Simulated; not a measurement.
# O8N7Nb8, r2SCAN +U: a self-consistent calculation at fixed positions

Program: an electronic-structure code (development build), plane waves with its own PAW datasets. The cell is a crystal's, with a point defect. It was generated, and needn't be a real material.

## Input

Lengths are in Å, energies in eV and positions fractional. Keys for the starting density, mixing and convergence are left out.

```yaml
crystal:
  lattice:
    - [9.959075, 0.004415, 0.171333]
    - [0.002236, 5.229629, 0.19589]
    - [-0.835963, 0.198495, 5.160538]
  atoms:
    - { symbol: O, position: [0.031138, 0.332912, 0.348456] }
    - { symbol: O, position: [0.526657, 0.325206, 0.344653] }
    - { symbol: O, position: [0.469951, 0.835002, 0.148546] }
    - { symbol: O, position: [0.965185, 0.825421, 0.148034] }
    - { symbol: O, position: [0.469221, 0.682148, 0.662628] }
    - { symbol: O, position: [0.963574, 0.679091, 0.654214] }
    - { symbol: O, position: [0.028968, 0.181419, 0.840103] }
    - { symbol: O, position: [0.532969, 0.174389, 0.84269] }
    - { symbol: "N", position: [0.218275, 0.758202, 0.48014] }
    - { symbol: "N", position: [0.719882, 0.756689, 0.48243] }
    - { symbol: "N", position: [0.276786, 0.249074, 0.026716] }
    - { symbol: "N", position: [0.778298, 0.253673, 0.017221] }
    - { symbol: "N", position: [0.278701, 0.245737, 0.51756] }
    - { symbol: "N", position: [0.219849, 0.746943, 0.978313] }
    - { symbol: "N", position: [0.723498, 0.743038, 0.98042] }
    - { symbol: Nb, position: [0.146773, 0.04451, 0.216088] }
    - { symbol: Nb, position: [0.64484, 0.048776, 0.213089] }
    - { symbol: Nb, position: [0.351661, 0.549047, 0.288484] }
    - { symbol: Nb, position: [0.854188, 0.552969, 0.275376] }
    - { symbol: Nb, position: [0.353599, 0.947278, 0.789178] }
    - { symbol: Nb, position: [0.855604, 0.949523, 0.780208] }
    - { symbol: Nb, position: [0.147968, 0.457648, 0.710601] }
    - { symbol: Nb, position: [0.642944, 0.455714, 0.712479] }
kpoints:
  mp_grid: { grid: [2, 4, 4], shift: [0.0, 0.5, 0.0] }
magnetization:
  spin_polarized: false
scf:
  occupations: { method: fermi_dirac }
  lower_state_search: "off"
hamiltonian:
  pseudopotentials: { kind: paw }
  xc: r2scan
  hubbard:
    projectors: all-electron-ortho-atomic
    sites: [{ species: Nb, l: d, u_eff: 3.85 }]
basis:
  ecutwfc: 500
```

## Result

- Free energy: -43741.4218 eV per cell, -1901.8009 eV per atom (its zero depends on the PAW datasets)
- Energy extrapolated to zero smearing: -43741.3403 eV per cell
- Valence electrons: 187
- k-points at the start of the run: 16
- Spin: not polarised

Electrons near each atom are the smooth valence density's integral over a sphere (radii in Å: O 0.95, N 1.02, Nb 1.40). The spheres may overlap, only waves up to 11 Å⁻¹ are summed, and the values aren't ionic charges.

| Atom | Electrons |
|---|---|
| O 1 | 5.77 |
| O 2 | 5.76 |
| O 3 | 5.82 |
| O 4 | 5.83 |
| O 5 | 5.79 |
| O 6 | 5.79 |
| O 7 | 5.80 |
| O 8 | 5.82 |
| N 9 | 5.14 |
| N 10 | 5.07 |
| N 11 | 5.06 |
| N 12 | 5.02 |
| N 13 | 5.09 |
| N 14 | 5.08 |
| N 15 | 5.07 |
| Nb 16 | 11.52 |
| Nb 17 | 11.47 |
| Nb 18 | 11.44 |
| Nb 19 | 11.50 |
| Nb 20 | 11.56 |
| Nb 21 | 11.44 |
| Nb 22 | 11.48 |
| Nb 23 | 11.44 |

Eigenvalues of the Hubbard occupation matrices (for one spin):

- Nb 16 4d: 0.23 0.25 0.31 0.36 0.38
- Nb 17 4d: 0.23 0.26 0.33 0.34 0.43
- Nb 18 4d: 0.23 0.24 0.32 0.35 0.38
- Nb 19 4d: 0.20 0.26 0.32 0.36 0.41
- Nb 20 4d: 0.23 0.25 0.32 0.35 0.37
- Nb 21 4d: 0.20 0.23 0.32 0.36 0.47
- Nb 22 4d: 0.23 0.24 0.32 0.34 0.38
- Nb 23 4d: 0.20 0.26 0.32 0.34 0.47

Long-wave Fourier components of the smooth valence density, as its integral over the cell times exp(-iG·r), in electrons:

| h k l | d, Å | Re | Im |
|---|---|---|---|
| 1 0 0 | 9.858 | -0.92 | -4.89 |
| 0 1 0 | 5.218 | 0.30 | 5.99 |
| 0 0 1 | 5.163 | 4.68 | -0.13 |
| 2 0 0 | 4.929 | -8.97 | -1.23 |
| 1 0 -1 | 4.870 | 0.50 | 5.19 |
| 1 1 0 | 4.636 | -5.09 | 1.34 |
| 1 -1 0 | 4.589 | 3.84 | -1.47 |
| 1 0 1 | 4.326 | 0.55 | 4.48 |
| 2 0 -1 | 3.852 | -3.65 | 0.94 |
| 0 1 1 | 3.818 | 22.0 | -3.57 |
| 1 -1 -1 | 3.682 | -3.82 | -0.75 |
| 2 1 0 | 3.606 | -21.4 | -3.80 |
| 2 -1 0 | 3.561 | 21.7 | 4.43 |
| 0 1 -1 | 3.539 | 23.5 | -3.17 |

This state isn't known to be the ground state.
